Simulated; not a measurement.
# TeBrBi, a composed functional: a self-consistent calculation at fixed positions

Program: an electronic-structure code (development build), plane waves with its own PAW datasets. The cell is a known structure type with other elements put in, at an estimated volume. It was generated, and needn't be a real material.

## Input

Lengths are in Å, energies in eV and positions fractional. Keys for the starting density, mixing and convergence are left out.

```yaml
crystal:
  lattice:
    - [4.212768, 0.0, 0.0]
    - [-2.106384, 3.648368, 0.0]
    - [0.0, 0.0, 6.625465]
  atoms:
    - { symbol: Te, position: [0.6667, 0.3333, 0.4227] }
    - { symbol: Br, position: [0.3333, 0.6667, 0.7214] }
    - { symbol: Bi, position: [0.0, 0.0, 0.0] }
kpoints:
  mp_grid: { grid: [3, 3, 2], shift: [0, 0, 0] }
magnetization:
  spin_polarized: false
scf:
  occupations: { method: fermi_dirac }
hamiltonian:
  pseudopotentials: { kind: paw }
  xc:
    exchange: pbe
    correlation: pbe
    exx: { coeff: 0.269, omega: 0.157 }
basis:
  ecutwfc: 420
```

## Result

The hybrid ran on the mesh above. Its free energy and density were then corrected to a 5×5×3 mesh, by adding the change that a PBE run showed between the two meshes.

- Free energy: -22169.0234 eV per cell, -7389.6745 eV per atom (its zero depends on the PAW datasets)
- Valence electrons: 38
- k-points at the start of the run: 8
- Spin: not polarised

Electrons near each atom are the smooth valence density's integral over a sphere (radii in Å: Te 1.40, Br 1.40, Bi 1.40). The spheres may overlap, only waves up to 11 Å⁻¹ are summed, and the values aren't ionic charges.

| Atom | Electrons |
|---|---|
| Te 1 | 13.88 |
| Br 2 | 6.04 |
| Bi 3 | 12.50 |

Long-wave Fourier components of the smooth valence density, as its integral over the cell times exp(-iG·r), in electrons:

| h k l | d, Å | Re | Im |
|---|---|---|---|
| 0 0 1 | 6.625 | -0.81 | -1.01 |
| 0 1 0 | 3.648 | 2.02 | -6.08 |
| 1 0 0 | 3.648 | 2.02 | 6.08 |
| 1 -1 0 | 3.648 | 2.01 | -6.08 |
| 0 0 2 | 3.313 | 11.2 | 7.34 |
| 0 1 1 | 3.196 | 6.22 | 7.79 |
| 0 1 -1 | 3.196 | 19.6 | 6.30 |
| 1 0 1 | 3.196 | 19.6 | -6.30 |
| 1 0 -1 | 3.196 | 6.22 | -7.79 |
| 1 -1 1 | 3.196 | 6.23 | 7.79 |
| 1 -1 -1 | 3.196 | 19.6 | 6.30 |
| 0 1 2 | 2.453 | 10.8 | -8.03 |
| 0 1 -2 | 2.453 | -1.11 | -2.40 |
| 1 0 2 | 2.453 | -1.11 | 2.40 |

This state isn't known to be the ground state.
